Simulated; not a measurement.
# Au2, PBE: a self-consistent calculation at fixed positions

Program: an electronic-structure code (development build), plane waves with its own PAW datasets. The cell is a known structure type with other elements put in, then strained and with its atoms displaced. It was generated, and needn't be a real material.

## Input

Lengths are in Å, energies in eV and positions fractional. Keys for the starting density, mixing and convergence are left out.

```yaml
crystal:
  lattice:
    - [1.521736, 2.628959, 0.044864]
    - [-1.532387, 2.635109, -0.000684]
    - [0.071199, 0.039873, 4.743614]
  atoms:
    - { symbol: Au, position: [0.308015, 0.400602, 0.252552] }
    - { symbol: Au, position: [0.592821, 0.658484, 0.742729] }
kpoints:
  mp_grid: { grid: [7, 7, 4], shift: [0.0, 0.0, 0.5] }
magnetization:
  spin_polarized: false
scf:
  occupations: { method: fermi_dirac }
  lower_state_search: "off"
hamiltonian:
  pseudopotentials: { kind: paw }
  xc: pbe
basis:
  ecutwfc: 420
```

## Result

- Free energy: -26298.5646 eV per cell, -13149.2823 eV per atom (its zero depends on the PAW datasets)
- Energy extrapolated to zero smearing: -26298.5566 eV per cell
- Valence electrons: 38
- k-points at the start of the run: 98
- Spin: not polarised

Electrons near each atom are the smooth valence density's integral over a sphere (radii in Å: Au 1.40). The spheres may overlap, only waves up to 11 Å⁻¹ are summed, and the values aren't ionic charges.

| Atom | Electrons |
|---|---|
| Au 1 | 17.74 |
| Au 2 | 17.74 |

Long-wave Fourier components of the smooth valence density, as its integral over the cell times exp(-iG·r), in electrons:

| h k l | d, Å | Re | Im |
|---|---|---|---|
| 0 0 1 | 4.742 | -0.95 | -0.01 |
| 0 1 0 | 2.646 | -14.0 | 2.63 |
| 1 0 0 | 2.636 | -12.3 | -3.95 |
| 1 1 0 | 2.632 | -2.70 | -0.34 |
| 0 0 2 | 2.371 | -18.1 | -0.54 |
| 1 0 1 | 2.338 | -12.8 | -4.35 |
| 0 1 -1 | 2.328 | 12.9 | -2.63 |
| 1 1 1 | 2.318 | 17.4 | 2.46 |
| 0 1 1 | 2.294 | -12.0 | 2.08 |
| 1 1 -1 | 2.285 | -17.0 | -1.89 |
| 1 0 -1 | 2.271 | 13.1 | 4.01 |
| 1 0 2 | 1.794 | 7.34 | 2.61 |
| 0 1 -2 | 1.781 | 7.17 | -1.57 |
| 1 1 2 | 1.776 | 0.83 | 0.13 |

This state isn't known to be the ground state.
